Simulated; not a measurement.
# Re4Se8Co4, a composed functional: a self-consistent calculation at fixed positions

Program: an electronic-structure code (development build), plane waves with its own PAW datasets. The cell is a known structure type with other elements put in, then strained and with its atoms displaced. It was generated, and needn't be a real material.

## Input

Lengths are in Å, energies in eV and positions fractional. Keys for the starting density, mixing and convergence are left out.

```yaml
crystal:
  lattice:
    - [7.754044, -0.024128, -0.012857]
    - [-0.018542, 5.930369, 0.031404]
    - [-3.352343, 0.045275, 6.668321]
  atoms:
    - { symbol: Re, position: [0.50444, 0.490995, 0.170506] }
    - { symbol: Re, position: [0.516837, 0.978343, 0.311159] }
    - { symbol: Re, position: [0.497805, 0.527436, 0.800491] }
    - { symbol: Re, position: [0.478044, 0.009771, 0.680166] }
    - { symbol: Se, position: [0.213171, 0.780016, 0.130713] }
    - { symbol: Se, position: [0.847026, 0.24214, 0.421895] }
    - { symbol: Se, position: [0.783233, 0.22689, 0.881597] }
    - { symbol: Se, position: [0.152696, 0.737504, 0.591809] }
    - { symbol: Se, position: [0.744428, 0.721493, 0.64958] }
    - { symbol: Se, position: [0.228621, 0.234698, 0.843566] }
    - { symbol: Se, position: [0.300204, 0.279331, 0.359633] }
    - { symbol: Se, position: [0.745586, 0.760617, 0.136583] }
    - { symbol: Co, position: [0.390426, 0.642087, 0.44465] }
    - { symbol: Co, position: [0.627432, 0.140065, 0.059511] }
    - { symbol: Co, position: [0.589735, 0.34673, 0.573322] }
    - { symbol: Co, position: [0.393067, 0.833398, 0.931308] }
kpoints:
  mp_grid: { grid: [3, 3, 3], shift: [0.5, 0.5, 0.0] }
magnetization:
  spin_polarized: false
scf:
  occupations: { method: fermi_dirac }
  lower_state_search: "off"
hamiltonian:
  pseudopotentials: { kind: paw }
  xc: { exchange: rpbe, correlation: pbe }
basis:
  ecutwfc: 420
```

## Result

- Free energy: -107846.5518 eV per cell, -6740.4095 eV per atom (its zero depends on the PAW datasets)
- Energy extrapolated to zero smearing: -107846.3315 eV per cell
- Valence electrons: 256
- k-points at the start of the run: 14
- Spin: not polarised

Electrons near each atom are the smooth valence density's integral over a sphere (radii in Å: Re 1.40, Se 1.40, Co 1.39). The spheres may overlap, only waves up to 11 Å⁻¹ are summed, and the values aren't ionic charges.

| Atom | Electrons |
|---|---|
| Re 1 | 13.51 |
| Re 2 | 13.60 |
| Re 3 | 13.66 |
| Re 4 | 13.65 |
| Se 5 | 15.22 |
| Se 6 | 14.87 |
| Se 7 | 15.34 |
| Se 8 | 14.93 |
| Se 9 | 14.96 |
| Se 10 | 14.80 |
| Se 11 | 15.39 |
| Se 12 | 15.04 |
| Co 13 | 17.43 |
| Co 14 | 17.16 |
| Co 15 | 17.73 |
| Co 16 | 17.26 |

Long-wave Fourier components of the smooth valence density, as its integral over the cell times exp(-iG·r), in electrons:

| h k l | d, Å | Re | Im |
|---|---|---|---|
| 1 0 0 | 6.922 | -82.2 | 0.60 |
| 0 0 1 | 6.662 | -4.78 | 5.04 |
| 1 0 -1 | 6.474 | -1.08 | 4.23 |
| 0 1 0 | 5.930 | 0.61 | 3.11 |
| 1 -1 0 | 4.505 | -21.4 | 4.59 |
| 1 1 0 | 4.502 | 29.0 | 2.25 |
| 0 1 1 | 4.453 | 26.1 | 0.01 |
| 0 1 -1 | 4.407 | 16.6 | 5.56 |
| 1 -1 -1 | 4.397 | -19.3 | 3.33 |
| 1 1 -1 | 4.349 | -18.2 | -6.28 |
| 1 0 1 | 3.986 | -5.98 | 6.56 |
| 2 0 -1 | 3.865 | -22.2 | -10.8 |
| 1 0 -2 | 3.729 | -24.0 | 2.58 |
| 2 0 0 | 3.461 | -25.8 | 2.87 |

This state isn't known to be the ground state.
